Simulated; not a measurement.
# Sc2Fe4, PBE: a self-consistent calculation at fixed positions

Program: an electronic-structure code (development build), plane waves with its own PAW datasets. The cell matches entry 1523284 of the Crystallography Open Database, at 1.034 times its volume per atom.

## Input

Lengths are in Å, energies in eV and positions fractional. Keys for the starting density, mixing and convergence are left out.

```yaml
crystal:
  lattice:
    - [0.0, 3.558492, 3.558492]
    - [3.558492, 0.0, 3.558492]
    - [3.558492, 3.558492, 0.0]
  atoms:
    - { symbol: Sc, position: [0.0, 0.0, 0.0] }
    - { symbol: Sc, position: [0.25, 0.25, 0.25] }
    - { symbol: Fe, position: [0.625, 0.625, 0.625] }
    - { symbol: Fe, position: [0.125, 0.625, 0.625] }
    - { symbol: Fe, position: [0.625, 0.625, 0.125] }
    - { symbol: Fe, position: [0.625, 0.125, 0.625] }
kpoints:
  mp_grid: { grid: [5, 5, 5], shift: [0.0, 0.0, 0.0] }
magnetization:
  spin_polarized: false
scf:
  occupations: { method: fermi_dirac }
  lower_state_search: "off"
hamiltonian:
  pseudopotentials: { kind: paw }
  xc: pbe
basis:
  ecutwfc: 420
```

## Result

- Free energy: -22194.1425 eV per cell, -3699.0238 eV per atom (its zero depends on the PAW datasets)
- Energy extrapolated to zero smearing: -22193.9364 eV per cell
- Valence electrons: 86
- k-points at the start of the run: 10
- Spin: not polarised

Electrons near each atom are the smooth valence density's integral over a sphere (radii in Å: Sc 1.40, Fe 1.40). The spheres may overlap, only waves up to 11 Å⁻¹ are summed, and the values aren't ionic charges.

| Atom | Electrons |
|---|---|
| Sc 1 | 9.58 |
| Sc 2 | 9.58 |
| Fe 3 | 15.82 |
| Fe 4 | 15.82 |
| Fe 5 | 15.82 |
| Fe 6 | 15.82 |

Long-wave Fourier components of the smooth valence density, as its integral over the cell times exp(-iG·r), in electrons:

| h k l | d, Å | Re | Im |
|---|---|---|---|
| 0 1 0 | 4.109 | -10.8 | 10.8 |
| 1 0 0 | 4.109 | -10.8 | 10.8 |
| 1 1 1 | 4.109 | -10.8 | -10.8 |
| 0 0 1 | 4.109 | -10.8 | 10.8 |
| 1 2 1 | 2.516 | 10.6 | 0.00 |
| 1 -1 0 | 2.516 | 10.6 | 0.00 |
| 2 1 1 | 2.516 | 10.6 | 0.00 |
| 0 1 -1 | 2.516 | 10.6 | 0.00 |
| 1 0 -1 | 2.516 | 10.6 | 0.00 |
| 1 1 2 | 2.516 | 10.6 | 0.00 |
| 0 2 1 | 2.146 | 17.1 | 17.1 |
| 1 2 0 | 2.146 | 17.1 | 17.1 |
| 1 -1 1 | 2.146 | 17.1 | -17.1 |
| 1 -1 -1 | 2.146 | 17.1 | 17.1 |

This state isn't known to be the ground state.
